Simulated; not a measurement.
# Bi2O4Br2Sr2, PBE: a self-consistent calculation at fixed positions

Program: an electronic-structure code (development build), plane waves with its own PAW datasets. The cell is a slab in vacuum. It was generated, and needn't be a real material.

## Input

Lengths are in Å, energies in eV and positions fractional. Keys for the starting density, mixing and convergence are left out.

```yaml
crystal:
  lattice:
    - [5.72298, 0.0, 0.0]
    - [2.857078, 6.366915, 0.0]
    - [0.0, 0.0, 14.519249]
  atoms:
    - { symbol: Bi, position: [0.077572, 0.79705, 0.149969] }
    - { symbol: Bi, position: [0.929928, 0.174026, 0.313862] }
    - { symbol: O, position: [0.196215, 0.012514, 0.239232] }
    - { symbol: O, position: [0.74453, 0.009203, 0.036258] }
    - { symbol: O, position: [0.725416, 0.033527, 0.240217] }
    - { symbol: O, position: [0.241058, 0.005146, 0.041338] }
    - { symbol: Br, position: [0.695266, 0.57477, 0.136374] }
    - { symbol: Br, position: [0.253574, 0.488753, 0.325728] }
    - { symbol: Sr, position: [0.389113, 0.233821, 0.164727] }
    - { symbol: Sr, position: [0.586709, 0.834978, 0.312143] }
kpoints:
  mp_grid: { grid: [4, 3, 1], shift: [0.5, 0.5, 0.0] }
magnetization:
  spin_polarized: false
scf:
  occupations: { method: fermi_dirac }
  lower_state_search: "off"
hamiltonian:
  pseudopotentials: { kind: paw }
  xc: pbe
basis:
  ecutwfc: 420
```

## Result

- Free energy: -39715.6596 eV per cell, -3971.5660 eV per atom (its zero depends on the PAW datasets)
- Energy extrapolated to zero smearing: -39715.5603 eV per cell
- Valence electrons: 88
- k-points at the start of the run: 6
- Spin: not polarised

Electrons near each atom are the smooth valence density's integral over a sphere (radii in Å: Bi 1.40, O 0.95, Br 1.40, Sr 1.40). The spheres may overlap, only waves up to 11 Å⁻¹ are summed, and the values aren't ionic charges.

| Atom | Electrons |
|---|---|
| Bi 1 | 12.59 |
| Bi 2 | 13.30 |
| O 3 | 5.87 |
| O 4 | 5.29 |
| O 5 | 5.79 |
| O 6 | 5.27 |
| Br 7 | 6.05 |
| Br 8 | 6.12 |
| Sr 9 | 8.19 |
| Sr 10 | 8.23 |

Long-wave Fourier components of the smooth valence density, as the integral over the cell of the density times exp(-iG·r), in electrons:

| h k l | d, Å | Re | Im |
|---|---|---|---|
| 0 0 1 | 14.519 | 18.1 | -67.7 |
| 0 0 2 | 7.260 | -28.6 | -12.3 |
| 0 1 0 | 6.367 | 26.2 | -0.35 |
| 0 1 1 | 5.831 | 8.75 | -11.4 |
| 0 1 -1 | 5.831 | 11.4 | 23.3 |
| 1 0 0 | 5.221 | 8.29 | -1.34 |
| 1 1 0 | 5.219 | 7.03 | 2.94 |
| 1 0 1 | 4.913 | -0.78 | -9.87 |
| 1 0 -1 | 4.913 | 1.43 | 3.88 |
| 1 1 1 | 4.911 | 2.81 | -0.39 |
| 1 1 -1 | 4.911 | -1.15 | 11.1 |
| 0 0 3 | 4.840 | 6.18 | 4.84 |
| 0 1 2 | 4.787 | 4.48 | -0.07 |
| 0 1 -2 | 4.787 | -13.8 | 7.33 |

This state isn't known to be the ground state.
